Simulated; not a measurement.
# Os3Tb3Ga9, PBE: a self-consistent calculation at fixed positions

Program: an electronic-structure code (development build), plane waves with its own PAW datasets. The cell matches entry 1536155 of the Crystallography Open Database, at 1.022 times its volume per atom.

## Input

Lengths are in Å, energies in eV and positions fractional. Keys for the starting density, mixing and convergence are left out.

```yaml
crystal:
  lattice:
    - [6.45529, 0.0, 0.0]
    - [0.0, 6.45529, 0.0]
    - [0.0, 0.0, 6.45529]
  atoms:
    - { symbol: Os, position: [0.0, 0.5, 0.5] }
    - { symbol: Os, position: [0.5, 0.0, 0.5] }
    - { symbol: Os, position: [0.5, 0.5, 0.0] }
    - { symbol: Tb, position: [0.5, 0.0, 0.0] }
    - { symbol: Tb, position: [0.0, 0.5, 0.0] }
    - { symbol: Tb, position: [0.0, 0.0, 0.5] }
    - { symbol: Ga, position: [0.0, 0.0, 0.0] }
    - { symbol: Ga, position: [0.29015, 0.29015, 0.29015] }
    - { symbol: Ga, position: [0.70985, 0.29015, 0.29015] }
    - { symbol: Ga, position: [0.70985, 0.70985, 0.29015] }
    - { symbol: Ga, position: [0.29015, 0.70985, 0.29015] }
    - { symbol: Ga, position: [0.29015, 0.70985, 0.70985] }
    - { symbol: Ga, position: [0.70985, 0.70985, 0.70985] }
    - { symbol: Ga, position: [0.70985, 0.29015, 0.70985] }
    - { symbol: Ga, position: [0.29015, 0.29015, 0.70985] }
kpoints:
  mp_grid: { grid: [3, 3, 3], shift: [0.0, 0.0, 0.0] }
magnetization:
  spin_polarized: false
scf:
  occupations: { method: fermi_dirac }
  lower_state_search: "off"
hamiltonian:
  pseudopotentials: { kind: paw }
  xc: pbe
basis:
  ecutwfc: 420
```

## Result

- Free energy: -98023.9532 eV per cell, -6534.9302 eV per atom (its zero depends on the PAW datasets)
- Energy extrapolated to zero smearing: -98022.7880 eV per cell
- Valence electrons: 222
- k-points at the start of the run: 4
- Spin: not polarised

Electrons near each atom are the smooth valence density's integral over a sphere (radii in Å: Os 1.40, Tb 1.40, Ga 1.40). The spheres may overlap, only waves up to 11 Å⁻¹ are summed, and the values aren't ionic charges.

| Atom | Electrons |
|---|---|
| Os 1 | 14.84 |
| Os 2 | 14.84 |
| Os 3 | 14.84 |
| Tb 4 | 16.91 |
| Tb 5 | 16.91 |
| Tb 6 | 16.91 |
| Ga 7 | 11.81 |
| Ga 8 | 12.21 |
| Ga 9 | 12.21 |
| Ga 10 | 12.21 |
| Ga 11 | 12.21 |
| Ga 12 | 12.21 |
| Ga 13 | 12.21 |
| Ga 14 | 12.21 |
| Ga 15 | 12.21 |

Long-wave Fourier components of the smooth valence density, as its integral over the cell times exp(-iG·r), in electrons:

| h k l | d, Å | Re | Im |
|---|---|---|---|
| 0 0 1 | 6.455 | -9.12 | 0.00 |
| 0 1 0 | 6.455 | -9.12 | 0.00 |
| 1 0 0 | 6.455 | -9.12 | 0.00 |
| 0 1 1 | 4.565 | -11.2 | 0.00 |
| 0 1 -1 | 4.565 | -11.2 | 0.00 |
| 1 0 1 | 4.565 | -11.2 | 0.00 |
| 1 0 -1 | 4.565 | -11.2 | 0.00 |
| 1 1 0 | 4.565 | -11.2 | 0.00 |
| 1 -1 0 | 4.565 | -11.2 | 0.00 |
| 1 1 1 | 3.727 | 1.51 | 0.00 |
| 1 1 -1 | 3.727 | 1.51 | 0.00 |
| 1 -1 1 | 3.727 | 1.51 | 0.00 |
| 1 -1 -1 | 3.727 | 1.51 | 0.00 |
| 0 0 2 | 3.228 | 9.40 | 0.00 |

This state isn't known to be the ground state.
